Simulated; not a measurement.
# TbSn2Ir2, a composed functional: a self-consistent calculation at fixed positions

Program: an electronic-structure code (development build), plane waves with its own PAW datasets. The cell is a known structure type with other elements put in, at an estimated volume. It was generated, and needn't be a real material.

## Input

Lengths are in Å, energies in eV and positions fractional. Keys for the starting density, mixing and convergence are left out.

```yaml
crystal:
  lattice:
    - [0.0, 4.34497502, 0.0]
    - [4.34497502, 0.0, 0.0]
    - [2.17248801, 2.17248801, -5.5161198]
  atoms:
    - { symbol: Tb, position: [0.0, 0.0, 0.0] }
    - { symbol: Sn, position: [0.3725, 0.3725, 0.255] }
    - { symbol: Sn, position: [0.6275, 0.6275, 0.745] }
    - { symbol: Ir, position: [0.75, 0.25, 0.5] }
    - { symbol: Ir, position: [0.25, 0.75, 0.5] }
kpoints:
  mp_grid: { grid: [5, 5, 3], shift: [0.0, 0.0, 0.0] }
magnetization:
  spin_polarized: false
scf:
  occupations: { method: fermi_dirac }
  lower_state_search: "off"
hamiltonian:
  pseudopotentials: { kind: paw }
  xc:
    exchange: { pbe: { weight: 1.0, kappa: 0.919, mu: 0.1493 } }
    correlation: pbe
basis:
  ecutwfc: 420
```

## Result

- Free energy: -45439.0223 eV per cell, -9087.8045 eV per atom (its zero depends on the PAW datasets)
- Energy extrapolated to zero smearing: -45438.5741 eV per cell
- Valence electrons: 81
- k-points at the start of the run: 24
- Spin: not polarised

Electrons near each atom are the smooth valence density's integral over a sphere (radii in Å: Tb 1.40, Sn 1.40, Ir 1.40). The spheres may overlap, only waves up to 11 Å⁻¹ are summed, and the values aren't ionic charges.

| Atom | Electrons |
|---|---|
| Tb 1 | 16.78 |
| Sn 2 | 12.72 |
| Sn 3 | 12.72 |
| Ir 4 | 16.08 |
| Ir 5 | 16.08 |

Long-wave Fourier components of the smooth valence density, as its integral over the cell times exp(-iG·r), in electrons:

| h k l | d, Å | Re | Im |
|---|---|---|---|
| 0 0 1 | 5.516 | -13.6 | 0.00 |
| 1 1 1 | 3.072 | 8.05 | 0.00 |
| 1 -1 0 | 3.072 | 8.05 | 0.00 |
| 0 1 2 | 2.807 | 22.3 | 0.00 |
| 0 1 -1 | 2.807 | 22.3 | 0.00 |
| 1 0 2 | 2.807 | 22.3 | 0.00 |
| 1 0 -1 | 2.807 | 22.3 | 0.00 |
| 0 0 2 | 2.758 | 13.7 | 0.00 |
| 1 1 2 | 2.684 | 27.8 | 0.00 |
| 1 1 0 | 2.684 | 27.8 | 0.00 |
| 1 -1 -1 | 2.684 | 27.8 | 0.00 |
| 1 -1 1 | 2.684 | 27.8 | 0.00 |
| 0 2 1 | 2.172 | 33.4 | 0.00 |
| 2 0 1 | 2.172 | 33.4 | 0.00 |

This state isn't known to be the ground state.
